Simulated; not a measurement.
# Ru2Te4, r2SCAN: a self-consistent calculation at fixed positions

Program: an electronic-structure code (development build), plane waves with its own PAW datasets. The cell is a known structure type with other elements put in, then strained and with its atoms displaced. It was generated, and needn't be a real material.

## Input

Lengths are in Å, energies in eV and positions fractional. Keys for the starting density, mixing and convergence are left out.

```yaml
crystal:
  lattice:
    - [5.985422, 0.03988, 0.009746]
    - [0.03988, 6.046023, 0.016817]
    - [0.006662, 0.011495, 4.146144]
  atoms:
    - { symbol: Ru, position: [0.986582, 0.958987, 0.94172] }
    - { symbol: Ru, position: [0.505107, 0.513077, 0.563705] }
    - { symbol: Te, position: [0.330324, 0.366964, 0.017027] }
    - { symbol: Te, position: [0.149804, 0.809987, 0.453566] }
    - { symbol: Te, position: [0.714114, 0.674552, 0.977864] }
    - { symbol: Te, position: [0.794423, 0.229068, 0.507805] }
kpoints:
  mp_grid: { grid: [3, 3, 4], shift: [0.5, 0.5, 0.0] }
magnetization:
  spin_polarized: false
scf:
  occupations: { method: gaussian, width: 0.0152 }
  lower_state_search: "off"
hamiltonian:
  pseudopotentials: { kind: paw }
  xc: r2scan
basis:
  ecutwfc: 500
```

## Result

- Free energy: -39758.2796 eV per cell, -6626.3799 eV per atom (its zero depends on the PAW datasets)
- Energy extrapolated to zero smearing: -39758.2785 eV per cell
- Valence electrons: 96
- k-points at the start of the run: 19
- Spin: not polarised

Electrons near each atom are the smooth valence density's integral over a sphere (radii in Å: Ru 1.40, Te 1.40). The spheres may overlap, only waves up to 11 Å⁻¹ are summed, and the values aren't ionic charges.

| Atom | Electrons |
|---|---|
| Ru 1 | 15.45 |
| Ru 2 | 15.74 |
| Te 3 | 14.29 |
| Te 4 | 14.28 |
| Te 5 | 14.41 |
| Te 6 | 14.19 |

Long-wave Fourier components of the smooth valence density, as its integral over the cell times exp(-iG·r), in electrons:

| h k l | d, Å | Re | Im |
|---|---|---|---|
| 0 1 0 | 6.046 | -8.98 | 5.86 |
| 1 0 0 | 5.985 | 2.08 | 5.05 |
| 1 1 0 | 4.282 | 34.2 | 7.60 |
| 1 -1 0 | 4.225 | 30.1 | -6.96 |
| 0 0 1 | 4.146 | 0.46 | 6.70 |
| 0 1 1 | 3.428 | 2.82 | 2.90 |
| 1 0 1 | 3.413 | -1.75 | -2.23 |
| 0 1 -1 | 3.410 | 3.19 | 5.75 |
| 1 0 -1 | 3.403 | 9.65 | 1.33 |
| 0 2 0 | 3.023 | -4.28 | 9.08 |
| 2 0 0 | 2.993 | -4.94 | 0.89 |
| 1 1 1 | 2.988 | -26.5 | 10.4 |
| 1 1 -1 | 2.969 | -29.8 | 1.78 |
| 1 -1 -1 | 2.962 | 32.5 | -6.87 |

This state isn't known to be the ground state.
